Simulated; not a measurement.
# Si2Hg2Sr, PBE: a self-consistent calculation at fixed positions

Program: an electronic-structure code (development build), plane waves with its own PAW datasets. The cell is a known structure type with other elements put in, at an estimated volume. It was generated, and needn't be a real material.

## Input

Lengths are in Å, energies in eV and positions fractional. Keys for the starting density, mixing and convergence are left out.

```yaml
crystal:
  lattice:
    - [2.504034, 4.337111, 0.0]
    - [-2.504034, 4.337111, 0.0]
    - [0.0, 0.0, 5.356668]
  atoms:
    - { symbol: Si, position: [0.3333, 0.3334, 0.4656] }
    - { symbol: Si, position: [0.6667, 0.6666, 0.5344] }
    - { symbol: Hg, position: [0.3333, 0.3334, 0.1067] }
    - { symbol: Hg, position: [0.6667, 0.6666, 0.8933] }
    - { symbol: Sr, position: [0.0, 0.0, 0.0] }
kpoints:
  mp_grid: { grid: [4, 4, 4], shift: [0.0, 0.0, 0.0] }
magnetization:
  spin_polarized: false
scf:
  occupations: { method: cold, width: 0.0222 }
  lower_state_search: "off"
hamiltonian:
  pseudopotentials: { kind: paw }
  xc: pbe
basis:
  ecutwfc: 420
```

## Result

- Free energy: -32434.9828 eV per cell, -6486.9966 eV per atom (its zero depends on the PAW datasets)
- Energy extrapolated to zero smearing: -32434.9826 eV per cell
- Valence electrons: 58
- k-points at the start of the run: 24
- Spin: not polarised

Electrons near each atom are the smooth valence density's integral over a sphere (radii in Å: Si 1.40, Hg 1.40, Sr 1.40). The spheres may overlap, only waves up to 11 Å⁻¹ are summed, and the values aren't ionic charges.

| Atom | Electrons |
|---|---|
| Si 1 | 4.23 |
| Si 2 | 4.23 |
| Hg 3 | 19.15 |
| Hg 4 | 19.15 |
| Sr 5 | 8.21 |

Long-wave Fourier components of the smooth valence density, as its integral over the cell times exp(-iG·r), in electrons:

| h k l | d, Å | Re | Im |
|---|---|---|---|
| 0 0 1 | 5.357 | 28.8 | 0.00 |
| 0 1 0 | 4.337 | -11.4 | 0.00 |
| 1 0 0 | 4.337 | -11.4 | 0.00 |
| 1 1 0 | 4.337 | -11.4 | 0.00 |
| 0 1 1 | 3.371 | -19.2 | 0.00 |
| 0 1 -1 | 3.371 | 11.2 | 0.00 |
| 1 0 1 | 3.371 | -19.2 | 0.00 |
| 1 0 -1 | 3.371 | 11.2 | 0.00 |
| 1 1 1 | 3.371 | 11.2 | 0.00 |
| 1 1 -1 | 3.371 | -19.2 | 0.00 |
| 0 0 2 | 2.678 | 10.2 | 0.00 |
| 1 -1 0 | 2.504 | 25.4 | 0.00 |
| 1 2 0 | 2.504 | 25.4 | 0.00 |
| 2 1 0 | 2.504 | 25.4 | 0.00 |

This state isn't known to be the ground state.
